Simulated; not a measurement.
# Cd5Ho, a composed functional: a self-consistent calculation at fixed positions

Program: an electronic-structure code (development build), plane waves with its own PAW datasets. The cell is a known structure type with other elements put in, then strained and with its atoms displaced. It was generated, and needn't be a real material.

## Input

Lengths are in Å, energies in eV and positions fractional. Keys for the starting density, mixing and convergence are left out.

```yaml
crystal:
  lattice:
    - [-0.017658, 4.157388, 4.092715]
    - [4.175391, -0.086673, 4.161731]
    - [4.127035, 4.178047, -0.038317]
  atoms:
    - { symbol: Cd, position: [0.312341, 0.352819, 0.417829] }
    - { symbol: Cd, position: [0.86932, 0.404125, 0.302673] }
    - { symbol: Cd, position: [0.362772, 0.417918, 0.808704] }
    - { symbol: Cd, position: [0.454718, 0.916392, 0.363986] }
    - { symbol: Cd, position: [0.058856, 0.026407, 0.947467] }
    - { symbol: Ho, position: [0.66373, 0.798543, 0.756589] }
kpoints:
  mp_grid: { grid: [4, 4, 4], shift: [0.0, 0.0, 0.5] }
magnetization:
  spin_polarized: false
scf:
  occupations: { method: fermi_dirac, width: 0.1465 }
  lower_state_search: "off"
hamiltonian:
  pseudopotentials: { kind: paw }
  xc: { exchange: rpbe, correlation: pbe }
basis:
  ecutwfc: 420
```

## Result

- Free energy: -52641.3896 eV per cell, -8773.5649 eV per atom (its zero depends on the PAW datasets)
- Energy extrapolated to zero smearing: -52640.7933 eV per cell
- Valence electrons: 121
- k-points at the start of the run: 32
- Spin: not polarised

Electrons near each atom are the smooth valence density's integral over a sphere (radii in Å: Cd 1.40, Ho 1.40). The spheres may overlap, only waves up to 11 Å⁻¹ are summed, and the values aren't ionic charges.

| Atom | Electrons |
|---|---|
| Cd 1 | 18.96 |
| Cd 2 | 18.77 |
| Cd 3 | 18.82 |
| Cd 4 | 18.94 |
| Cd 5 | 18.71 |
| Ho 6 | 18.97 |

Long-wave Fourier components of the smooth valence density, as its integral over the cell times exp(-iG·r), in electrons:

| h k l | d, Å | Re | Im |
|---|---|---|---|
| 0 1 0 | 4.896 | -2.33 | -9.33 |
| 0 0 1 | 4.821 | -8.47 | 1.37 |
| 1 0 0 | 4.789 | -15.3 | -12.2 |
| 1 1 1 | 4.763 | 3.69 | 4.86 |
| 1 0 1 | 4.210 | 21.8 | -6.34 |
| 0 1 1 | 4.160 | -2.37 | 7.90 |
| 1 1 0 | 4.145 | -20.4 | -9.93 |
| 0 1 -1 | 2.992 | 24.9 | 0.25 |
| 1 -1 0 | 2.982 | 21.5 | 15.6 |
| 1 2 1 | 2.947 | 32.3 | 0.34 |
| 1 1 2 | 2.936 | 22.8 | -2.73 |
| 1 0 -1 | 2.926 | 18.3 | 9.68 |
| 2 1 1 | 2.917 | 15.4 | -19.1 |
| 1 -1 1 | 2.563 | 5.84 | 32.2 |

This state isn't known to be the ground state.
